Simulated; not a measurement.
# CdCl4, PBE: a self-consistent calculation at fixed positions

Program: an electronic-structure code (development build), plane waves with its own PAW datasets. The system is an isolated atom, molecule or cluster in a periodic box.

## Input

Lengths are in Å, energies in eV and positions fractional. Keys for the starting density, mixing and convergence are left out.

```yaml
crystal:
  lattice:
    - [10.250037, 0.0, 0.0]
    - [0.0, 10.250037, 0.0]
    - [0.0, 0.0, 10.250037]
  atoms:
    - { symbol: Cd, position: [0.5, 0.5, 0.5] }
    - { symbol: Cl, position: [0.641190092, 0.641190092, 0.641190092] }
    - { symbol: Cl, position: [0.641190092, 0.358809908, 0.358809908] }
    - { symbol: Cl, position: [0.358809908, 0.641190092, 0.358809908] }
    - { symbol: Cl, position: [0.358809908, 0.358809908, 0.641190092] }
kpoints:
  mp_grid: { grid: [1, 1, 1], shift: [0.0, 0.0, 0.0] }
magnetization:
  spin_polarized: false
scf:
  occupations: { method: fermi_dirac }
  lower_state_search: "off"
hamiltonian:
  pseudopotentials: { kind: paw }
  xc: pbe
basis:
  ecutwfc: 420
```

## Result

- Free energy: -12572.9828 eV per cell, -2514.5966 eV per atom (its zero depends on the PAW datasets)
- Energy extrapolated to zero smearing: -12572.6923 eV per cell
- Valence electrons: 48
- k-points at the start of the run: 1
- Spin: not polarised

Electrons near each atom are the smooth valence density's integral over a sphere (radii in Å: Cd 1.40, Cl 1.28). The spheres may overlap, only waves up to 11 Å⁻¹ are summed, and the values aren't ionic charges.

| Atom | Electrons |
|---|---|
| Cd 1 | 18.63 |
| Cl 2 | 6.01 |
| Cl 3 | 6.01 |
| Cl 4 | 6.01 |
| Cl 5 | 6.01 |

Long-wave Fourier components of the smooth valence density, as its integral over the cell times exp(-iG·r), in electrons:

| h k l | d, Å | Re | Im |
|---|---|---|---|
| 0 0 1 | 10.250 | -35.7 | 0.00 |
| 0 1 0 | 10.250 | -35.7 | 0.00 |
| 1 0 0 | 10.250 | -35.7 | 0.00 |
| 0 1 1 | 7.248 | 28.1 | 0.00 |
| 0 1 -1 | 7.248 | 28.1 | 0.00 |
| 1 0 1 | 7.248 | 28.1 | 0.00 |
| 1 0 -1 | 7.248 | 28.1 | 0.00 |
| 1 1 0 | 7.248 | 28.1 | 0.00 |
| 1 -1 0 | 7.248 | 28.1 | 0.00 |
| 1 1 1 | 5.918 | -23.4 | -10.9 |
| 1 1 -1 | 5.918 | -23.4 | 10.9 |
| 1 -1 1 | 5.918 | -23.4 | 10.9 |
| 1 -1 -1 | 5.918 | -23.4 | -10.9 |
| 0 0 2 | 5.125 | 12.6 | 0.00 |

This state isn't known to be the ground state.
